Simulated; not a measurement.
# LaAg, r2SCAN: a self-consistent calculation at fixed positions

Program: an electronic-structure code (development build), plane waves with its own PAW datasets. The cell matches entry 1509429 of the Crystallography Open Database, at 1.022 times its volume per atom.

## Input

Lengths are in Å, energies in eV and positions fractional. Keys for the starting density, mixing and convergence are left out.

```yaml
crystal:
  lattice:
    - [3.841822, 0.0, 0.0]
    - [0.0, 3.841822, 0.0]
    - [0.0, 0.0, 3.841822]
  atoms:
    - { symbol: La, position: [0.5, 0.5, 0.5] }
    - { symbol: Ag, position: [0.0, 0.0, 0.0] }
kpoints:
  mp_grid: { grid: [5, 5, 5], shift: [0.0, 0.0, 0.0] }
magnetization:
  spin_polarized: false
scf:
  occupations: { method: fermi_dirac, width: 0.0192 }
  lower_state_search: "off"
hamiltonian:
  pseudopotentials: { kind: paw }
  xc: r2scan
basis:
  ecutwfc: 500
```

## Result

- Free energy: -13869.1331 eV per cell, -6934.5666 eV per atom (its zero depends on the PAW datasets)
- Energy extrapolated to zero smearing: -13869.1318 eV per cell
- Valence electrons: 30
- k-points at the start of the run: 10
- Spin: not polarised

Electrons near each atom are the smooth valence density's integral over a sphere (radii in Å: La 1.40, Ag 1.40). The spheres may overlap, only waves up to 11 Å⁻¹ are summed, and the values aren't ionic charges.

| Atom | Electrons |
|---|---|
| La 1 | 8.13 |
| Ag 2 | 18.10 |

Long-wave Fourier components of the smooth valence density, as its integral over the cell times exp(-iG·r), in electrons:

| h k l | d, Å | Re | Im |
|---|---|---|---|
| 0 0 1 | 3.842 | 9.14 | 0.00 |
| 0 1 0 | 3.842 | 9.14 | 0.00 |
| 1 0 0 | 3.842 | 9.14 | 0.00 |
| 0 1 1 | 2.717 | 14.9 | 0.00 |
| 0 1 -1 | 2.717 | 14.9 | 0.00 |
| 1 0 1 | 2.717 | 14.9 | 0.00 |
| 1 0 -1 | 2.717 | 14.9 | 0.00 |
| 1 1 0 | 2.717 | 14.9 | 0.00 |
| 1 -1 0 | 2.717 | 14.9 | 0.00 |
| 1 1 1 | 2.218 | 7.28 | 0.00 |
| 1 1 -1 | 2.218 | 7.28 | 0.00 |
| 1 -1 1 | 2.218 | 7.28 | 0.00 |
| 1 -1 -1 | 2.218 | 7.28 | 0.00 |
| 0 0 2 | 1.921 | 9.01 | 0.00 |

This state isn't known to be the ground state.
